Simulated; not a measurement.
# Ni4Zr2, HSE06: a self-consistent calculation at fixed positions

Program: an electronic-structure code (development build), plane waves with its own PAW datasets. The cell matches entry 1539004 of the Crystallography Open Database, at 1.024 times its volume per atom.

## Input

Lengths are in Å, energies in eV and positions fractional. Keys for the starting density, mixing and convergence are left out.

```yaml
crystal:
  lattice:
    - [0.0, 3.49004438, 3.49004438]
    - [3.49004438, 0.0, 3.49004438]
    - [3.49004438, 3.49004438, 0.0]
  atoms:
    - { symbol: Ni, position: [0.625, 0.625, 0.625], spin: 2.0 }
    - { symbol: Ni, position: [0.125, 0.625, 0.625], spin: 2.0 }
    - { symbol: Ni, position: [0.625, 0.625, 0.125], spin: 2.0 }
    - { symbol: Ni, position: [0.625, 0.125, 0.625], spin: 2.0 }
    - { symbol: Zr, position: [0.0, 0.0, 0.0], spin: 0.0 }
    - { symbol: Zr, position: [0.25, 0.25, 0.25], spin: 0.0 }
kpoints:
  mp_grid: { grid: [5, 5, 5], shift: [0, 0, 0] }
magnetization:
  spin_polarized: true
scf:
  occupations: { method: fermi_dirac }
hamiltonian:
  pseudopotentials: { kind: paw }
  xc: hse06
basis:
  ecutwfc: 420
```

## Result

- Free energy: -31724.7094 eV per cell, -5287.4516 eV per atom (its zero depends on the PAW datasets)
- Energy extrapolated to zero smearing: -31724.6486 eV per cell
- Valence electrons: 96
- k-points at the start of the run: 10
- Spin: collinear
- Total spin moment of the cell: about 0.6 μB

Electrons near each atom are the smooth valence density's integral over a sphere (radii in Å: Ni 1.38, Zr 1.40). The spheres may overlap, only waves up to 11 Å⁻¹ are summed, and the values aren't ionic charges. The spin moments are the program's own, from other spheres that don't overlap.

| Atom | Electrons | Spin moment, μB |
|---|---|---|
| Ni 1 | 18.00 | 0.55 |
| Ni 2 | 18.00 | 0.55 |
| Ni 3 | 18.00 | 0.55 |
| Ni 4 | 18.00 | 0.55 |
| Zr 5 | 9.88 | -0.31 |
| Zr 6 | 9.88 | -0.31 |

Long-wave Fourier components of the smooth valence density, as its integral over the cell times exp(-iG·r), in electrons:

| h k l | d, Å | Re | Im |
|---|---|---|---|
| 0 0 1 | 4.030 | -13.9 | 13.9 |
| 0 1 0 | 4.030 | -13.9 | 13.9 |
| 1 0 0 | 4.030 | -13.9 | 13.9 |
| 1 1 1 | 4.030 | -13.9 | -13.9 |
| 0 1 -1 | 2.468 | 8.93 | 0.00 |
| 1 0 -1 | 2.468 | 8.93 | 0.00 |
| 1 1 2 | 2.468 | 8.93 | 0.00 |
| 1 2 1 | 2.468 | 8.93 | 0.00 |
| 1 -1 0 | 2.468 | 8.93 | 0.00 |
| 2 1 1 | 2.468 | 8.93 | 0.00 |
| 0 1 2 | 2.105 | 18.9 | 18.9 |
| 0 2 1 | 2.105 | 18.9 | 18.9 |
| 1 0 2 | 2.105 | 18.9 | 18.9 |
| 1 2 2 | 2.105 | 18.9 | -18.9 |

This state isn't known to be the ground state.
